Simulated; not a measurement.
# Ba, r2SCAN: a self-consistent calculation at fixed positions

Program: an electronic-structure code (development build), plane waves with its own PAW datasets. The cell is a known structure type with other elements put in, then strained and with its atoms displaced. It was generated, and needn't be a real material.

## Input

Lengths are in Å, energies in eV and positions fractional. Keys for the starting density, mixing and convergence are left out.

```yaml
crystal:
  lattice:
    - [-2.238423, 2.241107, 2.236006]
    - [2.235376, -2.240318, 2.232169]
    - [2.236805, 2.2387, -2.235216]
  atoms:
    - { symbol: Ba, position: [0.945813, 0.944761, 0.024332] }
kpoints:
  mp_grid: { grid: [6, 6, 6], shift: [0.0, 0.0, 0.5] }
magnetization:
  spin_polarized: false
scf:
  occupations: { method: cold, width: 0.2699 }
  lower_state_search: "off"
hamiltonian:
  pseudopotentials: { kind: paw }
  xc: r2scan
basis:
  ecutwfc: 500
```

## Result

- Free energy: -5964.1952 eV per cell, -5964.1952 eV per atom (its zero depends on the PAW datasets)
- Energy extrapolated to zero smearing: -5964.1975 eV per cell
- Valence electrons: 10
- k-points at the start of the run: 108
- Spin: not polarised

Electrons near each atom are the smooth valence density's integral over a sphere (radii in Å: Ba 1.40). The spheres may overlap, only waves up to 11 Å⁻¹ are summed, and the values aren't ionic charges.

| Atom | Electrons |
|---|---|
| Ba 1 | 7.41 |

Long-wave Fourier components of the smooth valence density, as its integral over the cell times exp(-iG·r), in electrons:

| h k l | d, Å | Re | Im |
|---|---|---|---|
| 1 -1 0 | 3.166 | 3.68 | -0.02 |
| 1 0 0 | 3.164 | 3.46 | 1.23 |
| 0 0 1 | 3.164 | 3.64 | -0.56 |
| 1 0 -1 | 3.163 | 3.23 | 1.74 |
| 0 1 -1 | 3.163 | 3.22 | 1.76 |
| 0 1 0 | 3.159 | 3.45 | 1.25 |
| 1 -1 1 | 2.240 | 1.67 | -0.27 |
| 1 -1 -1 | 2.236 | 1.66 | 0.24 |
| 1 1 -1 | 2.234 | 1.12 | 1.25 |
| 2 -1 0 | 1.829 | 0.46 | 0.16 |
| 2 -1 -1 | 1.827 | 0.43 | 0.23 |
| 1 -2 1 | 1.827 | 0.42 | -0.23 |
| 0 1 -2 | 1.827 | 0.38 | 0.29 |
| 1 0 1 | 1.827 | 0.47 | 0.09 |

This state isn't known to be the ground state.
